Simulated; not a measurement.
# Cu2Eu2Mg2, PBE: a self-consistent calculation at fixed positions

Program: an electronic-structure code (development build), plane waves with its own PAW datasets. The cell is a known structure type with other elements put in, then strained and with its atoms displaced. It was generated, and needn't be a real material.

## Input

Lengths are in Å, energies in eV and positions fractional. Keys for the starting density, mixing and convergence are left out.

```yaml
crystal:
  lattice:
    - [4.292325, 0.002591, 0.034005]
    - [0.002591, 4.399832, 0.010441]
    - [0.053553, 0.016443, 6.947085]
  atoms:
    - { symbol: Cu, position: [0.061379, 0.039394, 0.022847] }
    - { symbol: Cu, position: [0.410385, 0.4713, 0.003905] }
    - { symbol: Eu, position: [0.508624, 0.031437, 0.654953] }
    - { symbol: Eu, position: [0.024321, 0.514926, 0.345846] }
    - { symbol: Mg, position: [0.450469, 0.975002, 0.260521] }
    - { symbol: Mg, position: [0.995842, 0.495715, 0.774093] }
kpoints:
  mp_grid: { grid: [4, 4, 3], shift: [0.0, 0.0, 0.0] }
magnetization:
  spin_polarized: false
scf:
  occupations: { method: fermi_dirac }
  lower_state_search: "off"
hamiltonian:
  pseudopotentials: { kind: paw }
  xc: pbe
basis:
  ecutwfc: 420
```

## Result

- Free energy: -34616.2214 eV per cell, -5769.3702 eV per atom (its zero depends on the PAW datasets)
- Energy extrapolated to zero smearing: -34615.3596 eV per cell
- Valence electrons: 92
- k-points at the start of the run: 26
- Spin: not polarised

Electrons near each atom are the smooth valence density's integral over a sphere (radii in Å: Cu 1.40, Eu 1.40, Mg 1.40). The spheres may overlap, only waves up to 11 Å⁻¹ are summed, and the values aren't ionic charges.

| Atom | Electrons |
|---|---|
| Cu 1 | 18.48 |
| Cu 2 | 18.48 |
| Eu 3 | 14.82 |
| Eu 4 | 14.81 |
| Mg 5 | 9.23 |
| Mg 6 | 9.15 |

Long-wave Fourier components of the smooth valence density, as its integral over the cell times exp(-iG·r), in electrons:

| h k l | d, Å | Re | Im |
|---|---|---|---|
| 0 0 1 | 6.946 | 19.7 | -3.07 |
| 0 1 0 | 4.400 | -0.53 | -7.29 |
| 1 0 0 | 4.292 | 1.61 | -18.6 |
| 0 1 1 | 3.725 | 1.61 | -4.85 |
| 0 1 -1 | 3.709 | -5.45 | -7.48 |
| 1 0 1 | 3.677 | -2.75 | -18.8 |
| 1 0 -1 | 3.626 | 8.33 | -8.32 |
| 0 0 2 | 3.473 | 7.74 | -1.85 |
| 1 1 0 | 3.074 | -9.80 | 2.41 |
| 1 -1 0 | 3.071 | -5.41 | 1.57 |
| 1 1 1 | 2.826 | 27.2 | -3.64 |
| 1 -1 1 | 2.817 | 36.8 | 1.55 |
| 1 -1 -1 | 2.800 | 36.1 | 6.14 |
| 1 1 -1 | 2.796 | 34.4 | 1.54 |

This state isn't known to be the ground state.
